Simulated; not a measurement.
# V2As4, PBE: a self-consistent calculation at fixed positions

Program: an electronic-structure code (development build), plane waves with its own PAW datasets. The cell is a known structure type with other elements put in, at an estimated volume. It was generated, and needn't be a real material.

## Input

Lengths are in Å, energies in eV and positions fractional. Keys for the starting density, mixing and convergence are left out.

```yaml
crystal:
  lattice:
    - [0.0, 3.31023555, 0.0]
    - [4.5475614, -1.65511828, 0.0]
    - [-0.75289816, 1.65511828, -6.74819603]
  atoms:
    - { symbol: V, position: [0.8452, 0.3922, 0.7018], spin: 2, spin_axis: [-0.00978, 0.95046, -0.31068] }
    - { symbol: V, position: [0.1548, 0.6078, 0.2982], spin: 2, spin_axis: [0.87414, 0.47295, 0.11049] }
    - { symbol: As, position: [0.1665, 0.2568, 0.9688] }
    - { symbol: As, position: [0.8785, 0.7432, 0.0312] }
    - { symbol: As, position: [0.5933, 0.8021, 0.6067] }
    - { symbol: As, position: [0.3979, 0.1979, 0.3933] }
kpoints:
  mp_grid: { grid: [6, 4, 3], shift: [0.0, 0.5, 0.0] }
magnetization:
  noncollinear: true
  spin_orbit: false
scf:
  occupations: { method: fermi_dirac }
hamiltonian:
  pseudopotentials: { kind: paw }
  xc: pbe
basis:
  ecutwfc: 420
```

## Result

- Free energy: -25251.5740 eV per cell, -4208.5957 eV per atom (its zero depends on the PAW datasets)
- Energy extrapolated to zero smearing: -25251.5451 eV per cell
- Valence electrons: 86
- k-points at the start of the run: 36
- Spin: spinor wavefunctions, with every site's spin moment under 0.01 μB

Electrons near each atom are the smooth valence density's integral over a sphere (radii in Å: V 1.40, As 1.40). The spheres may overlap, only waves up to 11 Å⁻¹ are summed, and the values aren't ionic charges.

| Atom | Electrons |
|---|---|
| V 1 | 12.27 |
| V 2 | 12.27 |
| As 3 | 14.22 |
| As 4 | 14.22 |
| As 5 | 14.09 |
| As 6 | 14.09 |

Long-wave Fourier components of the smooth valence density, as its integral over the cell times exp(-iG·r), in electrons:

| h k l | d, Å | Re | Im |
|---|---|---|---|
| 0 0 1 | 6.748 | -1.62 | 0.00 |
| 0 1 0 | 4.519 | -9.45 | 0.00 |
| 0 1 -1 | 3.964 | -4.90 | 0.00 |
| 0 1 1 | 3.576 | 0.23 | 0.00 |
| 0 0 2 | 3.374 | 9.93 | 0.00 |
| 1 0 0 | 3.055 | 5.32 | -2.22 |
| 1 -1 1 | 3.055 | 5.32 | -2.22 |
| 1 0 1 | 3.004 | 4.80 | -1.99 |
| 1 -1 0 | 3.004 | 4.80 | -1.99 |
| 0 1 -2 | 2.860 | -8.72 | 0.00 |
| 1 0 -1 | 2.604 | 35.5 | -0.64 |
| 1 -1 2 | 2.604 | 35.5 | -0.64 |
| 0 1 2 | 2.571 | 28.2 | 0.00 |
| 1 0 2 | 2.513 | 21.8 | -1.99 |

This state isn't known to be the ground state.
